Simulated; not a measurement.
# Co3I6, revPBE: a self-consistent calculation at fixed positions

Program: an electronic-structure code (development build), plane waves with its own PAW datasets. The cell is a slab in vacuum. It was generated, and needn't be a real material.

## Input

Lengths are in Å, energies in eV and positions fractional. Keys for the starting density, mixing and convergence are left out.

```yaml
crystal:
  lattice:
    - [4.044141, 0.0, 0.0]
    - [-0.057335, -6.620181, 0.0]
    - [0.0, 0.0, 26.15679813]
  atoms:
    - { symbol: Co, position: [0.09346, 0.015833, 0.32496332], spin: 3.0 }
    - { symbol: Co, position: [0.597693, 0.975696, 0.45419418], spin: 3.0 }
    - { symbol: Co, position: [0.08016, 0.974725, 0.58856458], spin: 3.0 }
    - { symbol: I, position: [0.599145, 0.231862, 0.37281275], spin: 0.0 }
    - { symbol: I, position: [0.105002, 0.201187, 0.50227444], spin: 0.0 }
    - { symbol: I, position: [0.562629, 0.186519, 0.62657893], spin: 0.0 }
    - { symbol: I, position: [0.05122, 0.745785, 0.41389589], spin: 0.0 }
    - { symbol: I, position: [0.656542, 0.719603, 0.54702995], spin: 0.0 }
    - { symbol: I, position: [0.083831, 0.719568, 0.67503668], spin: 0.0 }
kpoints:
  mp_grid: { grid: [5, 3, 1], shift: [0.0, 0.0, 0.0] }
magnetization:
  spin_polarized: true
scf:
  occupations: { method: fermi_dirac, width: 0.128 }
hamiltonian:
  pseudopotentials: { kind: paw }
  xc: revpbe
efield:
  axis: 3
  dipole_correction: true
basis:
  ecutwfc: 420
```

## Result

- Free energy: -60503.5051 eV per cell, -6722.6117 eV per atom (its zero depends on the PAW datasets)
- Energy extrapolated to zero smearing: -60503.1885 eV per cell
- Valence electrons: 153
- k-points at the start of the run: 8
- Spin: collinear
- Total spin moment of the cell: about 1.7 μB

Electrons near each atom are the smooth valence density's integral over a sphere (radii in Å: Co 1.39, I 1.40). The spheres may overlap, only waves up to 11 Å⁻¹ are summed, and the values aren't ionic charges. The spin moments are the program's own, from other spheres that don't overlap.

| Atom | Electrons | Spin moment, μB |
|---|---|---|
| Co 1 | 15.91 | 2.05 |
| Co 2 | 16.15 | -2.06 |
| Co 3 | 16.25 | 1.59 |
| I 4 | 15.08 | 0.01 |
| I 5 | 15.07 | -0.06 |
| I 6 | 15.06 | 0.05 |
| I 7 | 15.09 | -0.04 |
| I 8 | 15.07 | -0.01 |
| I 9 | 14.97 | 0.02 |

Long-wave Fourier components of the smooth valence density, as the integral over the cell of the density times exp(-iG·r), in electrons:

| h k l | d, Å | Re | Im |
|---|---|---|---|
| 0 0 1 | 26.157 | -117 | 0.56 |
| 0 0 2 | 13.078 | 38.9 | -0.78 |
| 0 0 3 | 8.719 | 20.9 | 1.03 |
| 0 1 0 | 6.620 | 52.8 | 4.79 |
| 0 0 4 | 6.539 | -30.4 | -1.32 |
| 0 1 1 | 6.418 | -52.8 | -13.2 |
| 0 1 -1 | 6.418 | -28.2 | 7.22 |
| 0 1 2 | 5.907 | 23.5 | 7.50 |
| 0 1 -2 | 5.907 | 4.45 | -5.34 |
| 0 1 3 | 5.272 | 11.7 | 3.85 |
| 0 1 -3 | 5.272 | 1.36 | -10.7 |
| 0 0 5 | 5.231 | 7.63 | 0.48 |
| 0 1 4 | 4.652 | -24.2 | -6.34 |
| 0 1 -4 | 4.652 | 4.00 | 18.7 |

This state isn't known to be the ground state.
